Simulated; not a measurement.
# Dy2O2Cl2, HSE06: a self-consistent calculation at fixed positions

Program: an electronic-structure code (development build), plane waves with its own PAW datasets. The cell is a known structure type with other elements put in, at an estimated volume. It was generated, and needn't be a real material.

## Input

Lengths are in Å, energies in eV and positions fractional. Keys for the starting density, mixing and convergence are left out.

```yaml
crystal:
  lattice:
    - [3.9723, 0.0, 0.0]
    - [0.0, 3.9723, 0.0]
    - [0.0, 0.0, 6.704628]
  atoms:
    - { symbol: Dy, position: [0.0, 0.5, 0.17], spin: 5.0 }
    - { symbol: Dy, position: [0.5, 0.0, 0.83], spin: -5.0 }
    - { symbol: O, position: [0.0, 0.0, 0.0] }
    - { symbol: O, position: [0.5, 0.5, 0.0] }
    - { symbol: Cl, position: [0.0, 0.5, 0.63] }
    - { symbol: Cl, position: [0.5, 0.0, 0.37] }
kpoints:
  mp_grid: { grid: [5, 5, 3], shift: [0, 0, 0] }
magnetization:
  spin_polarized: true
scf:
  occupations: { method: fermi_dirac }
hamiltonian:
  pseudopotentials: { kind: paw }
  xc: hse06
basis:
  ecutwfc: 420
```

## Result

- Free energy: -24521.4096 eV per cell, -4086.9016 eV per atom (its zero depends on the PAW datasets)
- Energy extrapolated to zero smearing: -24521.4096 eV per cell
- Valence electrons: 66
- k-points at the start of the run: 12
- Spin: collinear
- Total spin moment of the cell: about 0.0 μB

Electrons near each atom are the smooth valence density's integral over a sphere (radii in Å: Dy 1.40, O 0.95, Cl 1.28). The spheres may overlap, only waves up to 11 Å⁻¹ are summed, and the values aren't ionic charges. The spin moments are the program's own, from other spheres that don't overlap.

| Atom | Electrons | Spin moment, μB |
|---|---|---|
| Dy 1 | 17.67 | 4.94 |
| Dy 2 | 17.67 | -4.94 |
| O 3 | 5.77 | 0.00 |
| O 4 | 5.77 | 0.00 |
| Cl 5 | 6.27 | 0.00 |
| Cl 6 | 6.27 | 0.00 |

Long-wave Fourier components of the smooth valence density, as its integral over the cell times exp(-iG·r), in electrons:

| h k l | d, Å | Re | Im |
|---|---|---|---|
| 0 0 1 | 6.705 | 20.2 | 0.00 |
| 0 1 1 | 3.417 | 0.00 | 17.7 |
| 0 1 -1 | 3.417 | 0.00 | -17.7 |
| 1 0 1 | 3.417 | 0.00 | -17.7 |
| 1 0 -1 | 3.417 | 0.00 | 17.7 |
| 0 0 2 | 3.352 | -5.00 | 0.00 |
| 1 1 0 | 2.809 | -21.4 | 0.00 |
| 1 -1 0 | 2.809 | -21.4 | 0.00 |
| 1 1 1 | 2.591 | 1.31 | 0.00 |
| 1 1 -1 | 2.591 | 1.31 | 0.00 |
| 1 -1 1 | 2.591 | 1.31 | 0.00 |
| 1 -1 -1 | 2.591 | 1.31 | 0.00 |
| 0 1 2 | 2.562 | 0.00 | 24.1 |
| 0 1 -2 | 2.562 | 0.00 | -24.1 |

This state isn't known to be the ground state. A hybrid can settle in a wrong state on a partly filled d or f shell, so these values are doubtful.
